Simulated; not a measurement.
# Y2, PBE: a self-consistent calculation at fixed positions

Program: an electronic-structure code (development build), plane waves with its own PAW datasets. The system is an isolated atom, molecule or cluster in a periodic box.

## Input

Lengths are in Å, energies in eV and positions fractional. Keys for the starting density, mixing and convergence are left out.

```yaml
crystal:
  lattice:
    - [11.086163, 0.0, 0.0]
    - [0.0, 10.925689, 0.0]
    - [0.0, 0.0, 12.700907]
  atoms:
    - { symbol: "Y", position: [0.102851, 0.308122, 0.398958] }
    - { symbol: "Y", position: [0.858914, 0.113864, 0.56683] }
kpoints:
  mp_grid: { grid: [1, 1, 1], shift: [0.0, 0.0, 0.0] }
magnetization:
  spin_polarized: false
scf:
  occupations: { method: gaussian, width: 0.0394 }
  lower_state_search: "off"
hamiltonian:
  pseudopotentials: { kind: paw }
  xc: pbe
basis:
  ecutwfc: 420
```

## Result

- Free energy: -7689.3252 eV per cell, -3844.6626 eV per atom (its zero depends on the PAW datasets)
- Energy extrapolated to zero smearing: -7689.3030 eV per cell
- Valence electrons: 22
- k-points at the start of the run: 1
- Spin: not polarised

Electrons near each atom are the smooth valence density's integral over a sphere (radii in Å: Y 1.40). The spheres may overlap, only waves up to 11 Å⁻¹ are summed, and the values aren't ionic charges.

| Atom | Electrons |
|---|---|
| Y 1 | 8.64 |
| Y 2 | 8.64 |

Long-wave Fourier components of the smooth valence density, as its integral over the cell times exp(-iG·r), in electrons:

| h k l | d, Å | Re | Im |
|---|---|---|---|
| 0 0 1 | 12.701 | -17.8 | -1.92 |
| 1 0 0 | 11.086 | 14.6 | 1.76 |
| 0 1 0 | 10.926 | 4.04 | -16.1 |
| 1 0 1 | 8.352 | -18.2 | -4.21 |
| 1 0 -1 | 8.352 | -5.40 | -0.07 |
| 0 1 1 | 8.283 | -6.60 | 17.9 |
| 0 1 -1 | 8.283 | -1.12 | 8.06 |
| 1 1 0 | 7.782 | 1.36 | -3.56 |
| 1 -1 0 | 7.782 | 2.32 | 18.5 |
| 1 1 1 | 6.635 | -5.41 | 10.6 |
| 1 1 -1 | 6.635 | 1.40 | -5.30 |
| 1 -1 1 | 6.635 | -0.29 | -16.7 |
| 1 -1 -1 | 6.635 | -3.20 | -13.5 |
| 0 0 2 | 6.351 | 8.55 | 1.87 |

This state isn't known to be the ground state.
